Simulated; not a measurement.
# N4B4, PBEsol: a self-consistent calculation at fixed positions

Program: an electronic-structure code (development build), plane waves with its own PAW datasets. The cell is a slab in vacuum. It was generated, and needn't be a real material.

## Input

Lengths are in Å, energies in eV and positions fractional. Keys for the starting density, mixing and convergence are left out.

```yaml
crystal:
  lattice:
    - [2.519584, 0.0, 0.0]
    - [0.169191, -6.647698, 0.0]
    - [0.0, 0.0, 19.10495522]
  atoms:
    - { symbol: "N", position: [0.345839, 0.006183, 0.47572835] }
    - { symbol: "N", position: [0.871876, 0.997533, 0.59991358] }
    - { symbol: "N", position: [0.414426, 0.491189, 0.49076408] }
    - { symbol: "N", position: [0.963143, 0.488206, 0.59304991] }
    - { symbol: B, position: [0.413475, 0.002378, 0.40008642] }
    - { symbol: B, position: [0.862341, 0.008418, 0.51322286] }
    - { symbol: B, position: [0.905744, 0.994725, 0.43807083] }
    - { symbol: B, position: [0.402888, 0.9931, 0.55560259] }
kpoints:
  mp_grid: { grid: [7, 3, 1], shift: [0.5, 0.0, 0.0] }
magnetization:
  spin_polarized: false
scf:
  occupations: { method: fermi_dirac }
hamiltonian:
  pseudopotentials: { kind: paw }
  xc: pbesol
basis:
  ecutwfc: 420
efield:
  axis: 3
  dipole_correction: true
```

## Result

- Free energy: -2098.6247 eV per cell, -262.3281 eV per atom (its zero depends on the PAW datasets)
- Energy extrapolated to zero smearing: -2098.5178 eV per cell
- Valence electrons: 32
- k-points at the start of the run: 11
- Spin: not polarised

Electrons near each atom are the smooth valence density's integral over a sphere (radii in Å: N 1.02, B 1.15). The spheres may overlap, only waves up to 11 Å⁻¹ are summed, and the values aren't ionic charges.

| Atom | Electrons |
|---|---|
| N 1 | 6.13 |
| N 2 | 5.00 |
| N 3 | 4.05 |
| N 4 | 4.02 |
| B 5 | 3.95 |
| B 6 | 5.41 |
| B 7 | 5.43 |
| B 8 | 4.74 |

Long-wave Fourier components of the smooth valence density, as its integral over the cell times exp(-iG·r), in electrons:

| h k l | d, Å | Re | Im |
|---|---|---|---|
| 0 0 1 | 19.105 | -28.7 | 3.01 |
| 0 0 2 | 9.553 | 20.2 | -4.60 |
| 0 1 0 | 6.648 | 9.92 | -0.67 |
| 0 0 3 | 6.368 | -9.98 | 3.97 |
| 0 1 1 | 6.279 | -8.67 | -1.00 |
| 0 1 -1 | 6.279 | -8.86 | 2.24 |
| 0 1 2 | 5.457 | 5.64 | 2.17 |
| 0 1 -2 | 5.457 | 5.94 | -3.18 |
| 0 0 4 | 4.776 | 1.70 | -1.36 |
| 0 1 3 | 4.599 | -2.12 | -2.55 |
| 0 1 -3 | 4.599 | -2.38 | 3.28 |
| 0 1 4 | 3.879 | -0.66 | 2.20 |
| 0 1 -4 | 3.879 | -0.56 | -2.70 |
| 0 0 5 | 3.821 | 2.47 | -2.19 |

This state isn't known to be the ground state.
